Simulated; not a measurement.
# Co3YbB2, PBE: a self-consistent calculation at fixed positions

Program: an electronic-structure code (development build), plane waves with its own PAW datasets. The cell matches entry 1510630 of the Crystallography Open Database, at 1.031 times its volume per atom.

## Input

Lengths are in Å, energies in eV and positions fractional. Keys for the starting density, mixing and convergence are left out.

```yaml
crystal:
  lattice:
    - [5.036361, 0.0, 0.0]
    - [-2.518181, 4.36162, 0.0]
    - [0.0, 0.0, 3.051115]
  atoms:
    - { symbol: Co, position: [0.5, 0.0, 0.5] }
    - { symbol: Co, position: [0.5, 0.5, 0.5] }
    - { symbol: Co, position: [0.0, 0.5, 0.5] }
    - { symbol: Yb, position: [0.0, 0.0, 0.0] }
    - { symbol: B, position: [0.3333, 0.6667, 0.0] }
    - { symbol: B, position: [0.6666, 0.3333, 0.0] }
kpoints:
  mp_grid: { grid: [4, 4, 6], shift: [0.0, 0.0, 0.0] }
magnetization:
  spin_polarized: false
scf:
  occupations: { method: fermi_dirac }
  lower_state_search: "off"
hamiltonian:
  pseudopotentials: { kind: paw }
  xc: pbe
basis:
  ecutwfc: 420
```

## Result

- Free energy: -29487.6737 eV per cell, -4914.6123 eV per atom (its zero depends on the PAW datasets)
- Energy extrapolated to zero smearing: -29487.5279 eV per cell
- Valence electrons: 81
- k-points at the start of the run: 28
- Spin: not polarised

Electrons near each atom are the smooth valence density's integral over a sphere (radii in Å: Co 1.39, Yb 1.40, B 1.15). The spheres may overlap, only waves up to 11 Å⁻¹ are summed, and the values aren't ionic charges.

| Atom | Electrons |
|---|---|
| Co 1 | 17.26 |
| Co 2 | 17.26 |
| Co 3 | 17.26 |
| Yb 4 | 22.11 |
| B 5 | 2.93 |
| B 6 | 2.93 |

Long-wave Fourier components of the smooth valence density, as its integral over the cell times exp(-iG·r), in electrons:

| h k l | d, Å | Re | Im |
|---|---|---|---|
| 0 1 0 | 4.362 | 2.92 | 0.00 |
| 1 0 0 | 4.362 | 2.92 | 0.00 |
| 1 -1 0 | 4.362 | 2.92 | 0.00 |
| 0 0 1 | 3.051 | -18.8 | 0.00 |
| 1 -2 0 | 2.518 | 5.03 | 0.00 |
| 1 1 0 | 2.518 | 5.03 | 0.00 |
| 2 -1 0 | 2.518 | 5.03 | 0.00 |
| 0 1 1 | 2.500 | 24.9 | 0.00 |
| 0 1 -1 | 2.500 | 24.9 | 0.00 |
| 1 0 1 | 2.500 | 24.9 | 0.00 |
| 1 0 -1 | 2.500 | 24.9 | 0.00 |
| 1 -1 1 | 2.500 | 24.9 | 0.00 |
| 1 -1 -1 | 2.500 | 24.9 | 0.00 |
| 0 2 0 | 2.181 | 42.9 | 0.00 |

This state isn't known to be the ground state.
